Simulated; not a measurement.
# Ag2F6Rb2, a composed functional: a self-consistent calculation at fixed positions

Program: an electronic-structure code (development build), plane waves with its own PAW datasets. The cell is a known structure type with other elements put in, at an estimated volume, with no exact symmetry. It was generated, and needn't be a real material.

## Input

Lengths are in Å, energies in eV and positions fractional. Keys for the starting density, mixing and convergence are left out.

```yaml
crystal:
  lattice:
    - [-3.34502773, 3.32189111, 4.31513394]
    - [3.38163204, -3.23348743, 4.27625422]
    - [3.11770384, 3.00616353, -4.24877891]
  atoms:
    - { symbol: Ag, position: [0.512354, 0.013999, 0.521442] }
    - { symbol: Ag, position: [0.993479, 0.500176, 0.500646] }
    - { symbol: F, position: [0.752552, 0.250389, 0.496633] }
    - { symbol: F, position: [0.254713, 0.773903, 0.504826] }
    - { symbol: Rb, position: [0.253185, 0.25773, 0.008147] }
    - { symbol: Rb, position: [0.743432, 0.736911, 0.975838] }
    - { symbol: F, position: [0.725331, 0.229996, 0.951198] }
    - { symbol: F, position: [0.221885, 0.256112, 0.498589] }
    - { symbol: F, position: [0.273368, 0.782077, 0.047748] }
    - { symbol: F, position: [0.772751, 0.723171, 0.501479] }
kpoints:
  mp_grid: { grid: [4, 4, 4], shift: [0.5, 0.5, 0.0] }
magnetization:
  spin_polarized: false
scf:
  occupations: { method: fermi_dirac }
  lower_state_search: "off"
hamiltonian:
  pseudopotentials: { kind: paw }
  xc:
    exchange: { pbe: { weight: 1.0, kappa: 0.569, mu: 0.1267 } }
    correlation: lda
basis:
  ecutwfc: 420
```

## Result

- Free energy: -26488.3738 eV per cell, -2648.8374 eV per atom (its zero depends on the PAW datasets)
- Energy extrapolated to zero smearing: -26488.3421 eV per cell
- Valence electrons: 98
- k-points at the start of the run: 32
- Spin: not polarised

Electrons near each atom are the smooth valence density's integral over a sphere (radii in Å: Ag 1.40, F 0.96, Rb 1.40). The spheres may overlap, only waves up to 11 Å⁻¹ are summed, and the values aren't ionic charges.

| Atom | Electrons |
|---|---|
| Ag 1 | 18.25 |
| Ag 2 | 17.94 |
| F 3 | 6.67 |
| F 4 | 6.66 |
| Rb 5 | 7.44 |
| Rb 6 | 7.44 |
| F 7 | 6.72 |
| F 8 | 6.64 |
| F 9 | 6.66 |
| F 10 | 6.66 |

Long-wave Fourier components of the smooth valence density, as the integral over the cell of the density times exp(-iG·r), in electrons:

| h k l | d, Å | Re | Im |
|---|---|---|---|
| 0 1 0 | 5.201 | 0.79 | -1.63 |
| 1 0 -1 | 5.153 | 0.64 | 0.12 |
| 1 0 0 | 5.140 | -0.29 | 1.87 |
| 0 1 -1 | 5.037 | -0.45 | -0.46 |
| 1 -1 0 | 4.694 | -32.0 | -2.72 |
| 0 0 1 | 4.373 | -31.8 | 2.79 |
| 1 1 -1 | 4.295 | 31.2 | 2.22 |
| 1 -1 -1 | 3.243 | 24.7 | 2.75 |
| 2 0 -1 | 3.183 | -24.2 | -0.72 |
| 1 -1 1 | 3.158 | 24.2 | -0.14 |
| 0 2 -1 | 3.155 | -24.0 | 1.34 |
| 1 1 0 | 3.097 | -23.6 | -1.02 |
| 1 1 -2 | 3.032 | -23.1 | -3.62 |
| 2 -1 -1 | 2.810 | -4.20 | 0.30 |

This state isn't known to be the ground state.
